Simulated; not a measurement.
# SiCl, HSE06: a self-consistent calculation at fixed positions

Program: an electronic-structure code (development build), plane waves with its own PAW datasets. The cell is a known structure type with other elements put in, then strained and with its atoms displaced. It was generated, and needn't be a real material.

## Input

Lengths are in Å, energies in eV and positions fractional. Keys for the starting density, mixing and convergence are left out.

```yaml
crystal:
  lattice:
    - [0.01309, 3.03508, 3.018987]
    - [2.960817, 0.024747, 3.00733]
    - [2.963917, 3.026523, 0.021647]
  atoms:
    - { symbol: Si, position: [0.976792, 0.995798, 0.974902] }
    - { symbol: Cl, position: [0.276244, 0.202477, 0.255878] }
kpoints:
  mp_grid: { grid: [3, 3, 3], shift: [0, 0, 0] }
magnetization:
  spin_polarized: false
scf:
  occupations: { method: fermi_dirac, width: 0.0108 }
hamiltonian:
  pseudopotentials: { kind: paw }
  xc: hse06
basis:
  ecutwfc: 420
```

## Result

The hybrid ran on the mesh above. Its free energy and density were then corrected to a 5×5×5 mesh, by adding the change that a PBE run showed between the two meshes.

- Free energy: -1714.3944 eV per cell, -857.1972 eV per atom (its zero depends on the PAW datasets)
- Valence electrons: 11
- k-points at the start of the run: 14
- Spin: not polarised

Electrons near each atom are the smooth valence density's integral over a sphere (radii in Å: Si 1.40, Cl 1.28). The spheres may overlap, only waves up to 11 Å⁻¹ are summed, and the values aren't ionic charges.

| Atom | Electrons |
|---|---|
| Si 1 | 2.77 |
| Cl 2 | 6.23 |

Long-wave Fourier components of the smooth valence density, as its integral over the cell times exp(-iG·r), in electrons:

| h k l | d, Å | Re | Im |
|---|---|---|---|
| 1 1 1 | 3.477 | 0.89 | 4.51 |
| 1 0 0 | 3.457 | 0.69 | -3.88 |
| 0 0 1 | 3.444 | 1.21 | -3.90 |
| 0 1 0 | 3.440 | 2.51 | -3.83 |
| 1 0 1 | 3.018 | -2.49 | 1.02 |
| 1 1 0 | 3.002 | -2.52 | -0.30 |
| 0 1 1 | 2.956 | -2.42 | -0.72 |
| 2 1 1 | 2.140 | 1.91 | -0.08 |
| 1 1 2 | 2.118 | 1.83 | 0.14 |
| 0 1 -1 | 2.117 | 1.75 | 0.56 |
| 1 2 1 | 2.110 | 1.62 | 0.67 |
| 1 -1 0 | 2.106 | 1.62 | -0.76 |
| 1 0 -1 | 2.103 | 1.81 | -0.22 |
| 2 1 2 | 1.825 | -0.15 | -0.96 |

This state isn't known to be the ground state.
